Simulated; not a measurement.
# Al2N2LuFe2O4, PBE: a self-consistent calculation at fixed positions

Program: an electronic-structure code (development build), plane waves with its own PAW datasets. The cell is a stack of two films. It was generated, and needn't be a real material.

## Input

Lengths are in Å, energies in eV and positions fractional. Keys for the starting density, mixing and convergence are left out.

```yaml
crystal:
  lattice:
    - [3.240844, -0.114947, -0.06428]
    - [-1.719969, 2.828528, 0.021046]
    - [-0.284133, -0.056627, 14.67259]
  atoms:
    - { symbol: Al, position: [0.942773, 0.727578, 0.096933], spin: 0.0 }
    - { symbol: Al, position: [0.267753, 0.394995, 0.250281], spin: 0.0 }
    - { symbol: "N", position: [0.947776, 0.746455, 0.215697], spin: 0.0 }
    - { symbol: "N", position: [0.268208, 0.383692, 0.058303], spin: 0.0 }
    - { symbol: Lu, position: [0.737275, 0.296382, 0.954734], spin: 0.0 }
    - { symbol: Fe, position: [0.057474, 0.959083, 0.724762], spin: 4.0 }
    - { symbol: Fe, position: [0.730591, 0.295001, 0.538002], spin: 4.0 }
    - { symbol: O, position: [0.04653, 0.946109, 0.557802], spin: 0.0 }
    - { symbol: O, position: [0.727495, 0.282337, 0.706671], spin: 0.0 }
    - { symbol: O, position: [0.058239, 0.959164, 0.877945], spin: 0.0 }
    - { symbol: O, position: [0.72153, 0.295653, 0.391831], spin: 0.0 }
kpoints:
  mp_grid: { grid: [7, 6, 2], shift: [0.0, 0.0, 0.0] }
magnetization:
  spin_polarized: true
scf:
  occupations: { method: fermi_dirac }
hamiltonian:
  pseudopotentials: { kind: paw }
  xc: pbe
basis:
  ecutwfc: 420
```

## Result

- Free energy: -27807.3473 eV per cell, -2527.9407 eV per atom (its zero depends on the PAW datasets)
- Energy extrapolated to zero smearing: -27807.2553 eV per cell
- Valence electrons: 97
- k-points at the start of the run: 44
- Spin: collinear
- Total spin moment of the cell: about -0.8 μB

Electrons near each atom are the smooth valence density's integral over a sphere (radii in Å: Al 1.40, N 1.02, Lu 1.40, Fe 1.40, O 0.95). The spheres may overlap, only waves up to 11 Å⁻¹ are summed, and the values aren't ionic charges. The spin moments are the program's own, from other spheres that don't overlap.

| Atom | Electrons | Spin moment, μB |
|---|---|---|
| Al 1 | 3.85 | 0.00 |
| Al 2 | 2.65 | 0.00 |
| N 3 | 5.19 | 0.00 |
| N 4 | 5.13 | 0.00 |
| Lu 5 | 23.56 | 0.00 |
| Fe 6 | 16.03 | 3.11 |
| Fe 7 | 15.99 | -3.21 |
| O 8 | 5.76 | -0.21 |
| O 9 | 5.77 | 0.24 |
| O 10 | 5.72 | 0.03 |
| O 11 | 5.36 | -0.65 |

Long-wave Fourier components of the smooth valence density, as its integral over the cell times exp(-iG·r), in electrons:

| h k l | d, Å | Re | Im |
|---|---|---|---|
| 0 0 1 | 14.664 | 6.16 | 23.3 |
| 0 0 2 | 7.332 | 17.1 | -1.55 |
| 0 0 3 | 4.888 | 9.14 | 12.5 |
| 0 0 4 | 3.666 | 21.7 | 15.1 |
| 0 0 5 | 2.933 | -9.90 | 33.0 |
| 1 -1 0 | 2.882 | -13.7 | -26.8 |
| 1 -1 -1 | 2.845 | -10.0 | 0.83 |
| 1 -1 1 | 2.812 | 8.79 | 4.85 |
| 0 1 0 | 2.766 | 6.05 | -27.6 |
| 0 1 -1 | 2.723 | -12.1 | -16.4 |
| 0 1 1 | 2.713 | 1.61 | 10.6 |
| 1 -1 -2 | 2.710 | -24.6 | 9.03 |
| 1 0 0 | 2.708 | 17.1 | 26.1 |
| 1 0 -1 | 2.681 | 2.36 | -11.2 |

This state isn't known to be the ground state.
